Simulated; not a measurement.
# Ni2As2S2, B3LYP: a self-consistent calculation at fixed positions

Program: an electronic-structure code (development build), plane waves with its own PAW datasets. The cell is a known structure type with other elements put in, at an estimated volume. It was generated, and needn't be a real material.

## Input

Lengths are in Å, energies in eV and positions fractional. Keys for the starting density, mixing and convergence are left out.

```yaml
crystal:
  lattice:
    - [4.68821504, 0.0, 0.0]
    - [0.0, 5.63470877, 0.0]
    - [-0.01197981, 0.0, 3.43089576]
  atoms:
    - { symbol: Ni, position: [0.24824, 0.0, 0.2448], spin: 2.0 }
    - { symbol: Ni, position: [0.75176, 0.5, 0.7552], spin: -2.0 }
    - { symbol: As, position: [0.04766, 0.37149, 0.25547] }
    - { symbol: As, position: [0.95234, 0.87149, 0.74453] }
    - { symbol: S, position: [0.44104, 0.62236, 0.24239] }
    - { symbol: S, position: [0.55896, 0.12236, 0.75761] }
kpoints:
  mp_grid: { grid: [4, 3, 5], shift: [0, 0, 0] }
magnetization:
  spin_polarized: true
scf:
  occupations: { method: fermi_dirac }
hamiltonian:
  pseudopotentials: { kind: paw }
  xc: b3lyp
basis:
  ecutwfc: 420
```

## Result

- Free energy: -23237.5870 eV per cell, -3872.9312 eV per atom (its zero depends on the PAW datasets)
- Energy extrapolated to zero smearing: -23237.5775 eV per cell
- Valence electrons: 78
- k-points at the start of the run: 31
- Spin: collinear
- Total spin moment of the cell: about -2.0 μB

Electrons near each atom are the smooth valence density's integral over a sphere (radii in Å: Ni 1.38, As 1.40, S 1.32). The spheres may overlap, only waves up to 11 Å⁻¹ are summed, and the values aren't ionic charges. The spin moments are the program's own, from other spheres that don't overlap.

| Atom | Electrons | Spin moment, μB |
|---|---|---|
| Ni 1 | 18.13 | -0.89 |
| Ni 2 | 18.13 | -0.89 |
| As 3 | 14.28 | 0.01 |
| As 4 | 14.28 | 0.01 |
| S 5 | 5.51 | -0.12 |
| S 6 | 5.51 | -0.12 |

Long-wave Fourier components of the smooth valence density, as the integral over the cell of the density times exp(-iG·r), in electrons:

| h k l | d, Å | Re | Im |
|---|---|---|---|
| 1 0 0 | 4.688 | 16.2 | 0.00 |
| 1 1 0 | 3.604 | -3.04 | -23.1 |
| 1 -1 0 | 3.604 | 3.04 | -23.1 |
| 0 0 1 | 3.431 | 0.51 | 0.00 |
| 0 1 1 | 2.930 | -10.8 | -9.71 |
| 0 1 -1 | 2.930 | 10.8 | 9.71 |
| 0 2 0 | 2.817 | 25.8 | 14.5 |
| 1 0 -1 | 2.773 | 32.6 | 0.00 |
| 1 0 1 | 2.764 | -34.2 | 0.00 |
| 1 1 -1 | 2.488 | 14.5 | -9.70 |
| 1 -1 -1 | 2.488 | -14.5 | -9.70 |
| 1 1 1 | 2.482 | -14.1 | 7.93 |
| 1 -1 1 | 2.482 | 14.1 | 7.93 |
| 1 2 0 | 2.415 | -0.48 | 19.4 |

This state isn't known to be the ground state.
